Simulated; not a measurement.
# Rb3Au3Sb2, a composed functional: a self-consistent calculation at fixed positions

Program: an electronic-structure code (development build), plane waves with its own PAW datasets. The cell is a known structure type with other elements put in, at an estimated volume. It was generated, and needn't be a real material.

## Input

Lengths are in Å, energies in eV and positions fractional. Keys for the starting density, mixing and convergence are left out.

```yaml
crystal:
  lattice:
    - [6.312425, 0.0, 0.0]
    - [-3.156212, 5.466725, 0.0]
    - [-3.156212, 1.822242, 7.305761]
  atoms:
    - { symbol: Rb, position: [0.5, 0.5, 0.5] }
    - { symbol: Au, position: [0.5, 0.0, 0.0] }
    - { symbol: Au, position: [0.0, 0.5, 0.0] }
    - { symbol: Au, position: [0.5, 0.5, 0.0] }
    - { symbol: Sb, position: [0.2423, 0.7577, 0.7269] }
    - { symbol: Sb, position: [0.7577, 0.2423, 0.2731] }
    - { symbol: Rb, position: [0.0807, 0.9193, 0.2421] }
    - { symbol: Rb, position: [0.9193, 0.0807, 0.7579] }
kpoints:
  mp_grid: { grid: [2, 2, 2], shift: [0, 0, 0] }
magnetization:
  spin_polarized: false
scf:
  occupations: { method: fermi_dirac }
hamiltonian:
  pseudopotentials: { kind: paw }
  xc:
    exchange: hjs_pbesol
    correlation: pbesol
    exx: { coeff: 0.179, omega: 0.159 }
basis:
  ecutwfc: 420
```

## Result

The hybrid ran on the mesh above. Its free energy and density were then corrected to a 4×4×3 mesh, by adding the change that a PBEsol run showed between the two meshes.

- Free energy: -61648.1944 eV per cell, -7706.0243 eV per atom (its zero depends on the PAW datasets)
- Valence electrons: 114
- k-points at the start of the run: 4
- Spin: not polarised

Electrons near each atom are the smooth valence density's integral over a sphere (radii in Å: Rb 1.40, Au 1.40, Sb 1.40). The spheres may overlap, only waves up to 11 Å⁻¹ are summed, and the values aren't ionic charges.

| Atom | Electrons |
|---|---|
| Rb 1 | 7.44 |
| Au 2 | 17.84 |
| Au 3 | 17.84 |
| Au 4 | 17.84 |
| Sb 5 | 13.21 |
| Sb 6 | 13.21 |
| Rb 7 | 7.48 |
| Rb 8 | 7.48 |

Long-wave Fourier components of the smooth valence density, as its integral over the cell times exp(-iG·r), in electrons:

| h k l | d, Å | Re | Im |
|---|---|---|---|
| 0 0 1 | 7.306 | 41.6 | 0.00 |
| 1 0 0 | 5.304 | -9.93 | 0.00 |
| 1 -1 -1 | 5.304 | -9.93 | 0.00 |
| 0 1 0 | 5.304 | -9.93 | 0.00 |
| 0 1 1 | 4.892 | -26.6 | 0.00 |
| 1 0 -1 | 4.892 | -26.6 | 0.00 |
| 1 -1 0 | 4.892 | -26.6 | 0.00 |
| 0 1 -1 | 3.870 | 7.47 | 0.00 |
| 1 0 1 | 3.870 | 7.47 | 0.00 |
| 1 -1 -2 | 3.870 | 7.47 | 0.00 |
| 0 0 2 | 3.653 | 15.8 | 0.00 |
| 1 -1 1 | 3.420 | -20.9 | 0.00 |
| 0 1 2 | 3.420 | -20.9 | 0.00 |
| 1 0 -2 | 3.420 | -20.9 | 0.00 |

This state isn't known to be the ground state.
